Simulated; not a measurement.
# I2Ge2Al2, r2SCAN: a self-consistent calculation at fixed positions

Program: an electronic-structure code (development build), plane waves with its own PAW datasets. The cell is a known structure type with other elements put in, at an estimated volume, with no exact symmetry. It was generated, and needn't be a real material.

## Input

Lengths are in Å, energies in eV and positions fractional. Keys for the starting density, mixing and convergence are left out.

```yaml
crystal:
  lattice:
    - [4.70431834, -0.01045045, 0.0130346]
    - [-0.01045045, 4.68968691, -0.02561986]
    - [0.02324929, -0.04569564, 8.3015796]
  atoms:
    - { symbol: I, position: [0.238969, 0.293545, 0.610734] }
    - { symbol: I, position: [0.738876, 0.765065, 0.385185] }
    - { symbol: Ge, position: [0.238955, 0.270694, 0.21918] }
    - { symbol: Ge, position: [0.766885, 0.771737, 0.783146] }
    - { symbol: Al, position: [0.739594, 0.241644, 0.01071] }
    - { symbol: Al, position: [0.252262, 0.75839, 0.988096] }
kpoints:
  mp_grid: { grid: [4, 4, 2], shift: [0.0, 0.0, 0.5] }
magnetization:
  spin_polarized: false
scf:
  occupations: { method: fermi_dirac, width: 0.0761 }
  lower_state_search: "off"
hamiltonian:
  pseudopotentials: { kind: paw }
  xc: r2scan
basis:
  ecutwfc: 500
```

## Result

- Free energy: -24739.9456 eV per cell, -4123.3243 eV per atom (its zero depends on the PAW datasets)
- Energy extrapolated to zero smearing: -24739.8950 eV per cell
- Valence electrons: 68
- k-points at the start of the run: 16
- Spin: not polarised

Electrons near each atom are the smooth valence density's integral over a sphere (radii in Å: I 1.40, Ge 1.40, Al 1.40). The spheres may overlap, only waves up to 11 Å⁻¹ are summed, and the values aren't ionic charges.

| Atom | Electrons |
|---|---|
| I 1 | 14.98 |
| I 2 | 14.97 |
| Ge 3 | 12.47 |
| Ge 4 | 12.49 |
| Al 5 | 1.64 |
| Al 6 | 1.64 |

Long-wave Fourier components of the smooth valence density, as its integral over the cell times exp(-iG·r), in electrons:

| h k l | d, Å | Re | Im |
|---|---|---|---|
| 0 0 1 | 8.301 | -13.9 | -0.32 |
| 1 0 0 | 4.704 | 1.92 | -0.03 |
| 0 1 0 | 4.689 | -2.12 | 0.44 |
| 0 0 2 | 4.151 | -14.3 | 0.41 |
| 1 0 1 | 4.103 | -4.85 | 1.90 |
| 0 1 -1 | 4.102 | 7.58 | 0.11 |
| 1 0 -1 | 4.083 | 5.45 | -1.18 |
| 0 1 1 | 4.064 | -3.85 | -0.01 |
| 1 -1 0 | 3.329 | 39.9 | 7.77 |
| 1 1 0 | 3.314 | -40.3 | 5.57 |
| 0 1 -2 | 3.125 | 27.7 | -5.18 |
| 1 0 2 | 3.121 | -29.7 | -1.64 |
| 1 0 -2 | 3.104 | 26.5 | 0.85 |
| 1 -1 1 | 3.102 | -11.7 | -3.87 |

This state isn't known to be the ground state.
